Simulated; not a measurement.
# NiSc, revPBE with spin-orbit coupling: a self-consistent calculation at fixed positions

Program: an electronic-structure code (development build), plane waves with its own PAW datasets. The cell is strained, with displaced atoms. It was generated, and needn't be a real material.

## Input

Lengths are in Å, energies in eV and positions fractional. Keys for the starting density, mixing and convergence are left out.

```yaml
crystal:
  lattice:
    - [3.087966, 0.021551, -0.039906]
    - [0.021551, 3.098038, 0.032439]
    - [-0.039906, 0.032439, 3.207699]
  atoms:
    - { symbol: Ni, position: [0.039681, 0.077459, 0.929163], spin: 2, spin_axis: [-0.01244, 0.01011, 0.99987] }
    - { symbol: Sc, position: [0.522714, 0.566323, 0.53292] }
kpoints:
  mp_grid: { grid: [6, 6, 6], shift: [0.5, 0.5, 0.5] }
magnetization:
  noncollinear: true
  spin_orbit: true
scf:
  occupations: { method: fermi_dirac }
hamiltonian:
  pseudopotentials: { kind: paw_fr }
  xc: revpbe
basis:
  ecutwfc: 420
```

## Result

- Free energy: -7983.2550 eV per cell, -3991.6275 eV per atom (its zero depends on the PAW datasets)
- Energy extrapolated to zero smearing: -7983.2176 eV per cell
- Valence electrons: 29
- k-points at the start of the run: 216
- Spin: spinor wavefunctions, with every site's spin moment under 0.01 μB

Electrons near each atom are the smooth valence density's integral over a sphere (radii in Å: Ni 1.38, Sc 1.40). The spheres may overlap, only waves up to 11 Å⁻¹ are summed, and the values aren't ionic charges.

| Atom | Electrons |
|---|---|
| Ni 1 | 17.77 |
| Sc 2 | 9.81 |

Long-wave Fourier components of the smooth valence density, as the integral over the cell of the density times exp(-iG·r), in electrons:

| h k l | d, Å | Re | Im |
|---|---|---|---|
| 0 0 1 | 3.206 | 6.12 | 7.49 |
| 0 1 0 | 3.097 | 6.30 | -3.86 |
| 1 0 0 | 3.087 | 6.99 | -2.50 |
| 1 0 -1 | 2.253 | 13.5 | -7.04 |
| 0 1 1 | 2.251 | 15.3 | -3.23 |
| 0 1 -1 | 2.205 | 11.2 | -10.0 |
| 1 1 0 | 2.202 | 12.3 | -10.0 |
| 1 0 1 | 2.196 | 15.3 | 0.62 |
| 1 -1 0 | 2.171 | 15.2 | 3.85 |
| 1 -1 -1 | 1.825 | 6.19 | -3.63 |
| 1 1 -1 | 1.818 | 0.28 | -7.59 |
| 1 1 1 | 1.812 | 6.57 | -0.27 |
| 1 -1 1 | 1.771 | 3.83 | 5.64 |
| 0 0 2 | 1.603 | 7.85 | 5.46 |

This state isn't known to be the ground state.
